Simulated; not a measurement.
# Ba2Zn2F8, r2SCAN: a self-consistent calculation at fixed positions

Program: an electronic-structure code (development build), plane waves with its own PAW datasets. The cell is strained, with displaced atoms. It was generated, and needn't be a real material.

## Input

Lengths are in Å, energies in eV and positions fractional. Keys for the starting density, mixing and convergence are left out.

```yaml
crystal:
  lattice:
    - [4.255851, -0.001282, -0.00297]
    - [2.130148, -7.358857, 0.005751]
    - [0.004137, 0.005815, -5.906422]
  atoms:
    - { symbol: Ba, position: [0.885113, 0.30215, 0.551679] }
    - { symbol: Ba, position: [0.153378, 0.717925, 0.032273] }
    - { symbol: Zn, position: [0.423424, 0.187179, 0.005559] }
    - { symbol: Zn, position: [0.60893, 0.814574, 0.496546] }
    - { symbol: F, position: [0.33551, 0.385372, 0.780051] }
    - { symbol: F, position: [0.706149, 0.606081, 0.300378] }
    - { symbol: F, position: [0.333952, 0.327467, 0.253448] }
    - { symbol: F, position: [0.669443, 0.673649, 0.758278] }
    - { symbol: F, position: [0.473003, 0.058999, 0.658138] }
    - { symbol: F, position: [0.540168, 0.925103, 0.175196] }
    - { symbol: F, position: [0.91669, 0.148385, 0.989103] }
    - { symbol: F, position: [0.069804, 0.844219, 0.479686] }
kpoints:
  mp_grid: { grid: [5, 3, 3], shift: [0.5, 0.0, 0.5] }
magnetization:
  spin_polarized: false
scf:
  occupations: { method: fermi_dirac }
  lower_state_search: "off"
hamiltonian:
  pseudopotentials: { kind: paw }
  xc: r2scan
basis:
  ecutwfc: 500
```

## Result

- Free energy: -25075.3982 eV per cell, -2089.6165 eV per atom (its zero depends on the PAW datasets)
- Energy extrapolated to zero smearing: -25075.3982 eV per cell
- Valence electrons: 100
- k-points at the start of the run: 23
- Spin: not polarised

Electrons near each atom are the smooth valence density's integral over a sphere (radii in Å: Ba 1.40, Zn 1.40, F 0.96). The spheres may overlap, only waves up to 11 Å⁻¹ are summed, and the values aren't ionic charges.

| Atom | Electrons |
|---|---|
| Ba 1 | 7.32 |
| Ba 2 | 7.30 |
| Zn 3 | 11.69 |
| Zn 4 | 11.81 |
| F 5 | 6.76 |
| F 6 | 6.76 |
| F 7 | 6.78 |
| F 8 | 6.77 |
| F 9 | 6.73 |
| F 10 | 6.75 |
| F 11 | 6.72 |
| F 12 | 6.73 |

Long-wave Fourier components of the smooth valence density, as its integral over the cell times exp(-iG·r), in electrons:

| h k l | d, Å | Re | Im |
|---|---|---|---|
| 0 1 0 | 7.358 | 7.91 | 0.78 |
| 0 0 1 | 5.906 | -1.05 | -0.32 |
| 0 1 -1 | 4.611 | -4.34 | -15.9 |
| 0 1 1 | 4.602 | 5.73 | -17.4 |
| 1 1 0 | 4.089 | -21.5 | 1.71 |
| 1 0 0 | 4.088 | -21.1 | 2.48 |
| 0 2 0 | 3.679 | -21.5 | 1.95 |
| 1 0 1 | 3.364 | -1.23 | -11.8 |
| 1 1 1 | 3.363 | 3.07 | 13.5 |
| 1 1 -1 | 3.361 | 4.25 | 10.9 |
| 1 0 -1 | 3.358 | -1.55 | -10.8 |
| 1 2 0 | 3.216 | 9.36 | 0.10 |
| 1 -1 0 | 3.214 | 10.1 | -0.72 |
| 0 2 -1 | 3.126 | -7.18 | -20.0 |

This state isn't known to be the ground state.
